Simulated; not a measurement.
# Cu2Ge2Ce2, a composed functional: a self-consistent calculation at fixed positions

Program: an electronic-structure code (development build), plane waves with its own PAW datasets. The cell is strained, with displaced atoms. It was generated, and needn't be a real material.

## Input

Lengths are in Å, energies in eV and positions fractional. Keys for the starting density, mixing and convergence are left out.

```yaml
crystal:
  lattice:
    - [2.137766, 3.674742, 0.009701]
    - [-2.242374, 3.735137, 0.025436]
    - [-0.028963, 0.037343, 7.804814]
  atoms:
    - { symbol: Cu, position: [0.31445, 0.373704, 0.247385] }
    - { symbol: Cu, position: [0.735237, 0.598138, 0.730608] }
    - { symbol: Ge, position: [0.355856, 0.325309, 0.778512] }
    - { symbol: Ge, position: [0.672223, 0.69971, 0.205725] }
    - { symbol: Ce, position: [0.982248, 0.026672, 0.996948] }
    - { symbol: Ce, position: [0.974631, 0.047899, 0.496185] }
kpoints:
  mp_grid: { grid: [5, 5, 3], shift: [0.0, 0.0, 0.5] }
magnetization:
  spin_polarized: false
scf:
  occupations: { method: fermi_dirac }
  lower_state_search: "off"
hamiltonian:
  pseudopotentials: { kind: paw }
  xc: { exchange: b88, correlation: lyp }
basis:
  ecutwfc: 420
```

## Result

- Free energy: -35071.0943 eV per cell, -5845.1824 eV per atom (its zero depends on the PAW datasets)
- Energy extrapolated to zero smearing: -35070.8529 eV per cell
- Valence electrons: 90
- k-points at the start of the run: 38
- Spin: not polarised

Electrons near each atom are the smooth valence density's integral over a sphere (radii in Å: Cu 1.40, Ge 1.40, Ce 1.40). The spheres may overlap, only waves up to 11 Å⁻¹ are summed, and the values aren't ionic charges.

| Atom | Electrons |
|---|---|
| Cu 1 | 18.65 |
| Cu 2 | 18.68 |
| Ge 3 | 13.18 |
| Ge 4 | 13.18 |
| Ce 5 | 9.39 |
| Ce 6 | 9.31 |

Long-wave Fourier components of the smooth valence density, as its integral over the cell times exp(-iG·r), in electrons:

| h k l | d, Å | Re | Im |
|---|---|---|---|
| 0 0 1 | 7.804 | 4.07 | 0.12 |
| 0 0 2 | 3.902 | -38.4 | -5.84 |
| 0 1 0 | 3.816 | -20.3 | -4.50 |
| 1 0 0 | 3.724 | -7.25 | 3.99 |
| 1 1 0 | 3.704 | -13.8 | 1.78 |
| 0 1 1 | 3.443 | -1.22 | -2.74 |
| 0 1 -1 | 3.413 | 0.87 | 3.79 |
| 1 0 -1 | 3.363 | 9.97 | -4.26 |
| 1 0 1 | 3.359 | -14.7 | 1.71 |
| 1 1 1 | 3.358 | 8.97 | 2.76 |
| 1 1 -1 | 3.334 | -12.7 | 1.13 |
| 0 1 2 | 2.744 | 43.9 | 4.04 |
| 0 1 -2 | 2.713 | 25.2 | -2.78 |
| 1 1 2 | 2.699 | 19.5 | 0.08 |

This state isn't known to be the ground state.
